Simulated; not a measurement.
# La4CuLiO8, PBE: a self-consistent calculation at fixed positions

Program: an electronic-structure code (development build), plane waves with its own PAW datasets. The cell is strained, with displaced atoms. It was generated, and needn't be a real material.

## Input

Lengths are in Å, energies in eV and positions fractional. Keys for the starting density, mixing and convergence are left out.

```yaml
crystal:
  lattice:
    - [-5.166492, -0.094309, -0.038539]
    - [-0.094297, -5.342008, -0.013596]
    - [0.095412, 2.688033, 6.605323]
  atoms:
    - { symbol: La, position: [0.999751, 0.333695, 0.719697] }
    - { symbol: La, position: [0.985374, 0.623823, 0.272929] }
    - { symbol: La, position: [0.502594, 0.866192, 0.719261] }
    - { symbol: La, position: [0.493242, 0.148899, 0.277813] }
    - { symbol: Cu, position: [0.990452, 0.992891, 0.991148] }
    - { symbol: Li, position: [0.502003, 0.498227, 0.993572] }
    - { symbol: O, position: [0.749554, 0.776557, 0.004381] }
    - { symbol: O, position: [0.249449, 0.228541, 0.996631] }
    - { symbol: O, position: [0.761123, 0.216738, 0.990501] }
    - { symbol: O, position: [0.255992, 0.754829, 0.993843] }
    - { symbol: O, position: [0.004855, 0.182183, 0.349538] }
    - { symbol: O, position: [0.994636, 0.823301, 0.636413] }
    - { symbol: O, position: [0.495916, 0.688868, 0.363562] }
    - { symbol: O, position: [0.511907, 0.310601, 0.633954] }
kpoints:
  mp_grid: { grid: [4, 4, 3], shift: [0.0, 0.5, 0.0] }
magnetization:
  spin_polarized: false
scf:
  occupations: { method: fermi_dirac }
  lower_state_search: "off"
hamiltonian:
  pseudopotentials: { kind: paw }
  xc: pbe
basis:
  ecutwfc: 420
```

## Result

- Free energy: -36387.4001 eV per cell, -2599.1000 eV per atom (its zero depends on the PAW datasets)
- Energy extrapolated to zero smearing: -36387.3985 eV per cell
- Valence electrons: 114
- k-points at the start of the run: 24
- Spin: not polarised

Electrons near each atom are the smooth valence density's integral over a sphere (radii in Å: La 1.40, Cu 1.40, Li 1.40, O 0.95). The spheres may overlap, only waves up to 11 Å⁻¹ are summed, and the values aren't ionic charges.

| Atom | Electrons |
|---|---|
| La 1 | 8.21 |
| La 2 | 8.21 |
| La 3 | 8.27 |
| La 4 | 8.26 |
| Cu 5 | 20.74 |
| Li 6 | 3.98 |
| O 7 | 5.74 |
| O 8 | 5.72 |
| O 9 | 5.84 |
| O 10 | 5.69 |
| O 11 | 5.63 |
| O 12 | 5.64 |
| O 13 | 5.63 |
| O 14 | 5.64 |

Long-wave Fourier components of the smooth valence density, as the integral over the cell of the density times exp(-iG·r), in electrons:

| h k l | d, Å | Re | Im |
|---|---|---|---|
| 0 0 1 | 6.598 | 22.5 | 1.15 |
| 1 0 0 | 5.164 | 14.7 | 1.80 |
| 0 1 -1 | 4.958 | 16.6 | -1.94 |
| 0 1 0 | 4.941 | 18.4 | -0.86 |
| 1 0 -1 | 4.096 | 15.0 | 0.10 |
| 1 0 1 | 4.038 | 14.2 | 1.24 |
| 1 1 -1 | 3.648 | 12.9 | -0.57 |
| 1 1 0 | 3.620 | 12.1 | 0.94 |
| 1 -1 0 | 3.522 | 13.1 | 1.94 |
| 1 -1 1 | 3.509 | 12.2 | 2.35 |
| 0 1 -2 | 3.403 | 14.6 | 1.29 |
| 0 1 1 | 3.387 | 15.5 | 3.07 |
| 0 0 2 | 3.299 | 14.9 | 1.93 |
| 1 1 -2 | 2.887 | 11.9 | 1.01 |

This state isn't known to be the ground state.
